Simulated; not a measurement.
# HLu, r2SCAN: a self-consistent calculation at fixed positions

Program: an electronic-structure code (development build), plane waves with its own PAW datasets. The cell is a known structure type with other elements put in, at an estimated volume. It was generated, and needn't be a real material.

## Input

Lengths are in Å, energies in eV and positions fractional. Keys for the starting density, mixing and convergence are left out.

```yaml
crystal:
  lattice:
    - [0.0, 2.380941, 2.380941]
    - [2.380941, 0.0, 2.380941]
    - [2.380941, 2.380941, 0.0]
  atoms:
    - { symbol: H, position: [0.0, 0.0, 0.0] }
    - { symbol: Lu, position: [0.5, 0.5, 0.5] }
kpoints:
  mp_grid: { grid: [7, 7, 7], shift: [0.0, 0.0, 0.0] }
magnetization:
  spin_polarized: false
scf:
  occupations: { method: fermi_dirac }
  lower_state_search: "off"
hamiltonian:
  pseudopotentials: { kind: paw }
  xc: r2scan
basis:
  ecutwfc: 500
```

## Result

- Free energy: -14760.2770 eV per cell, -7380.1385 eV per atom (its zero depends on the PAW datasets)
- Energy extrapolated to zero smearing: -14760.2539 eV per cell
- Valence electrons: 26
- k-points at the start of the run: 20
- Spin: not polarised

Electrons near each atom are the smooth valence density's integral over a sphere (radii in Å: H 0.66, Lu 1.40). The spheres may overlap, only waves up to 11 Å⁻¹ are summed, and the values aren't ionic charges.

| Atom | Electrons |
|---|---|
| H 1 | 0.65 |
| Lu 2 | 23.01 |

Long-wave Fourier components of the smooth valence density, as its integral over the cell times exp(-iG·r), in electrons:

| h k l | d, Å | Re | Im |
|---|---|---|---|
| 0 0 1 | 2.749 | -15.7 | 0.00 |
| 0 1 0 | 2.749 | -15.7 | 0.00 |
| 1 0 0 | 2.749 | -15.7 | 0.00 |
| 1 1 1 | 2.749 | -15.7 | 0.00 |
| 0 1 1 | 2.381 | 15.2 | 0.00 |
| 1 0 1 | 2.381 | 15.2 | 0.00 |
| 1 1 0 | 2.381 | 15.2 | 0.00 |
| 0 1 -1 | 1.684 | 10.6 | 0.00 |
| 1 0 -1 | 1.684 | 10.6 | 0.00 |
| 1 1 2 | 1.684 | 10.6 | 0.00 |
| 1 2 1 | 1.684 | 10.6 | 0.00 |
| 1 -1 0 | 1.684 | 10.6 | 0.00 |
| 2 1 1 | 1.684 | 10.6 | 0.00 |
| 0 1 2 | 1.436 | -7.69 | 0.00 |

This state isn't known to be the ground state.
